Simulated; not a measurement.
# AgSi2, r2SCAN: a self-consistent calculation at fixed positions

Program: an electronic-structure code (development build), plane waves with its own PAW datasets. The cell is a crystal's, with a point defect. It was generated, and needn't be a real material.

## Input

Lengths are in Å, energies in eV and positions fractional. Keys for the starting density, mixing and convergence are left out.

```yaml
crystal:
  lattice:
    - [-2.560122, 0.011583, 2.561526]
    - [2.5622, -0.002148, 2.563604]
    - [-0.013731, 5.13751, 0.009435]
  atoms:
    - { symbol: Ag, position: [0.993599, 0.018052, 0.005082] }
    - { symbol: Si, position: [0.010842, 0.051897, 0.486839] }
    - { symbol: Si, position: [0.521702, 0.513626, 0.006121] }
kpoints:
  mp_grid: { grid: [5, 5, 4], shift: [0.5, 0.5, 0.0] }
magnetization:
  spin_polarized: false
scf:
  occupations: { method: gaussian, width: 0.1622 }
  lower_state_search: "off"
hamiltonian:
  pseudopotentials: { kind: paw }
  xc: r2scan
basis:
  ecutwfc: 500
```

## Result

- Free energy: -8878.3608 eV per cell, -2959.4536 eV per atom (its zero depends on the PAW datasets)
- Energy extrapolated to zero smearing: -8878.3498 eV per cell
- Valence electrons: 27
- k-points at the start of the run: 51
- Spin: not polarised

Electrons near each atom are the smooth valence density's integral over a sphere (radii in Å: Ag 1.40, Si 1.40). The spheres may overlap, only waves up to 11 Å⁻¹ are summed, and the values aren't ionic charges.

| Atom | Electrons |
|---|---|
| Ag 1 | 18.35 |
| Si 2 | 2.80 |
| Si 3 | 3.04 |

Long-wave Fourier components of the smooth valence density, as its integral over the cell times exp(-iG·r), in electrons:

| h k l | d, Å | Re | Im |
|---|---|---|---|
| 0 0 1 | 5.137 | 16.3 | -0.83 |
| 0 1 0 | 3.624 | 14.0 | -1.98 |
| 1 0 0 | 3.622 | 14.2 | 0.69 |
| 1 0 1 | 2.969 | 10.6 | 0.27 |
| 0 1 -1 | 2.963 | 10.7 | -0.60 |
| 0 1 1 | 2.960 | 10.5 | -1.48 |
| 1 0 -1 | 2.951 | 10.6 | 1.16 |
| 0 0 2 | 2.569 | 12.1 | -0.70 |
| 1 1 0 | 2.563 | 12.0 | -1.10 |
| 1 -1 0 | 2.561 | 11.9 | 1.81 |
| 1 -1 1 | 2.297 | 9.75 | 1.11 |
| 1 1 1 | 2.296 | 9.77 | -1.02 |
| 1 1 -1 | 2.290 | 9.80 | -0.31 |
| 1 -1 -1 | 2.287 | 9.60 | 1.80 |

This state isn't known to be the ground state.
